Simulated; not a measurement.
# IrHo, r2SCAN: a self-consistent calculation at fixed positions

Program: an electronic-structure code (development build), plane waves with its own PAW datasets. The cell matches entry 2310186 of the Crystallography Open Database, at 0.989 times its volume per atom.

## Input

Lengths are in Å, energies in eV and positions fractional. Keys for the starting density, mixing and convergence are left out.

```yaml
crystal:
  lattice:
    - [3.3701662, 0.0, 0.0]
    - [0.0, 3.3701662, 0.0]
    - [0.0, 0.0, 3.3701662]
  atoms:
    - { symbol: Ir, position: [0.5, 0.5, 0.5] }
    - { symbol: Ho, position: [0.0, 0.0, 0.0] }
kpoints:
  mp_grid: { grid: [5, 5, 5], shift: [0.0, 0.0, 0.0] }
magnetization:
  spin_polarized: true
scf:
  occupations: { method: fermi_dirac, width: 0.0616 }
hamiltonian:
  pseudopotentials: { kind: paw }
  xc: r2scan
basis:
  ecutwfc: 500
```

## Result

- Free energy: -23282.6728 eV per cell, -11641.3364 eV per atom (its zero depends on the PAW datasets)
- Energy extrapolated to zero smearing: -23282.6728 eV per cell
- Valence electrons: 38
- k-points at the start of the run: 63 (the crystal's symmetry wasn't imposed)
- Spin: collinear
- Total spin moment of the cell: about -4.0 μB

Electrons near each atom are the smooth valence density's integral over a sphere (radii in Å: Ir 1.40, Ho 1.40). The spheres may overlap, only waves up to 11 Å⁻¹ are summed, and the values aren't ionic charges. The spin moments are the program's own, from other spheres that don't overlap.

| Atom | Electrons | Spin moment, μB |
|---|---|---|
| Ir 1 | 16.04 | 0.05 |
| Ho 2 | 18.98 | -4.00 |

Long-wave Fourier components of the smooth valence density, as its integral over the cell times exp(-iG·r), in electrons:

| h k l | d, Å | Re | Im |
|---|---|---|---|
| 0 0 1 | 3.370 | 3.34 | 0.00 |
| 0 1 0 | 3.370 | 3.34 | 0.00 |
| 1 0 0 | 3.370 | 3.34 | 0.00 |
| 0 1 1 | 2.383 | 18.7 | 0.00 |
| 0 1 -1 | 2.383 | 18.7 | 0.00 |
| 1 0 1 | 2.383 | 18.7 | 0.00 |
| 1 0 -1 | 2.383 | 18.7 | 0.00 |
| 1 1 0 | 2.383 | 18.7 | 0.00 |
| 1 -1 0 | 2.383 | 18.7 | 0.00 |
| 1 1 1 | 1.946 | 3.65 | 0.00 |
| 1 1 -1 | 1.946 | 3.64 | 0.00 |
| 1 -1 1 | 1.946 | 3.64 | 0.00 |
| 1 -1 -1 | 1.946 | 3.64 | 0.00 |
| 0 0 2 | 1.685 | 11.1 | 0.00 |

This state isn't known to be the ground state. An open f shell has many self-consistent states, and a run often ends in a higher one.
